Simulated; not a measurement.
# KAs4O6Br, r2SCAN: a self-consistent calculation at fixed positions

Program: an electronic-structure code (development build), plane waves with its own PAW datasets. The cell is strained, with displaced atoms. It was generated, and needn't be a real material.

## Input

Lengths are in Å, energies in eV and positions fractional. Keys for the starting density, mixing and convergence are left out.

```yaml
crystal:
  lattice:
    - [5.342821, -0.003246, 0.035959]
    - [-2.674222, 4.60384, 0.01484]
    - [0.061255, 0.064556, 8.712718]
  atoms:
    - { symbol: K, position: [0.017982, 0.017662, 0.492745] }
    - { symbol: As, position: [0.328628, 0.658872, 0.211836] }
    - { symbol: As, position: [0.65479, 0.313345, 0.202952] }
    - { symbol: As, position: [0.333507, 0.681033, 0.790927] }
    - { symbol: As, position: [0.653827, 0.337491, 0.785666] }
    - { symbol: O, position: [0.504152, 0.011039, 0.322951] }
    - { symbol: O, position: [0.502053, 0.498755, 0.316935] }
    - { symbol: O, position: [0.014916, 0.509193, 0.313085] }
    - { symbol: O, position: [0.003285, 0.516494, 0.691279] }
    - { symbol: O, position: [0.497342, 0.509182, 0.686279] }
    - { symbol: O, position: [0.501998, 0.99553, 0.678885] }
    - { symbol: Br, position: [0.972317, 0.968397, 0.005335] }
kpoints:
  mp_grid: { grid: [4, 4, 2], shift: [0.5, 0.5, 0.5] }
magnetization:
  spin_polarized: false
scf:
  occupations: { method: fermi_dirac }
  lower_state_search: "off"
hamiltonian:
  pseudopotentials: { kind: paw }
  xc: r2scan
basis:
  ecutwfc: 500
```

## Result

- Free energy: -27205.8838 eV per cell, -2267.1570 eV per atom (its zero depends on the PAW datasets)
- Energy extrapolated to zero smearing: -27205.8838 eV per cell
- Valence electrons: 112
- k-points at the start of the run: 16
- Spin: not polarised

Electrons near each atom are the smooth valence density's integral over a sphere (radii in Å: K 1.40, As 1.40, O 0.95, Br 1.40). The spheres may overlap, only waves up to 11 Å⁻¹ are summed, and the values aren't ionic charges.

| Atom | Electrons |
|---|---|
| K 1 | 7.78 |
| As 2 | 15.25 |
| As 3 | 14.87 |
| As 4 | 15.34 |
| As 5 | 15.10 |
| O 6 | 5.81 |
| O 7 | 5.79 |
| O 8 | 5.84 |
| O 9 | 5.84 |
| O 10 | 5.86 |
| O 11 | 5.84 |
| Br 12 | 6.07 |

Long-wave Fourier components of the smooth valence density, as its integral over the cell times exp(-iG·r), in electrons:

| h k l | d, Å | Re | Im |
|---|---|---|---|
| 0 0 1 | 8.711 | -1.72 | -0.27 |
| 1 -1 0 | 4.623 | -23.5 | -0.81 |
| 1 0 0 | 4.618 | -24.8 | -1.52 |
| 0 1 0 | 4.602 | -21.9 | 0.86 |
| 0 0 2 | 4.356 | -51.0 | -0.34 |
| 1 0 1 | 4.113 | -3.90 | 0.67 |
| 0 1 1 | 4.094 | -6.20 | 0.30 |
| 1 -1 1 | 4.091 | -2.22 | -0.51 |
| 1 -1 -1 | 4.076 | -5.10 | -0.41 |
| 1 0 -1 | 4.048 | -2.90 | 2.40 |
| 0 1 -1 | 4.045 | -1.71 | 1.62 |
| 1 0 2 | 3.199 | 33.9 | 1.95 |
| 0 1 2 | 3.187 | 31.1 | -0.26 |
| 1 -1 2 | 3.178 | 31.8 | 1.05 |

This state isn't known to be the ground state.
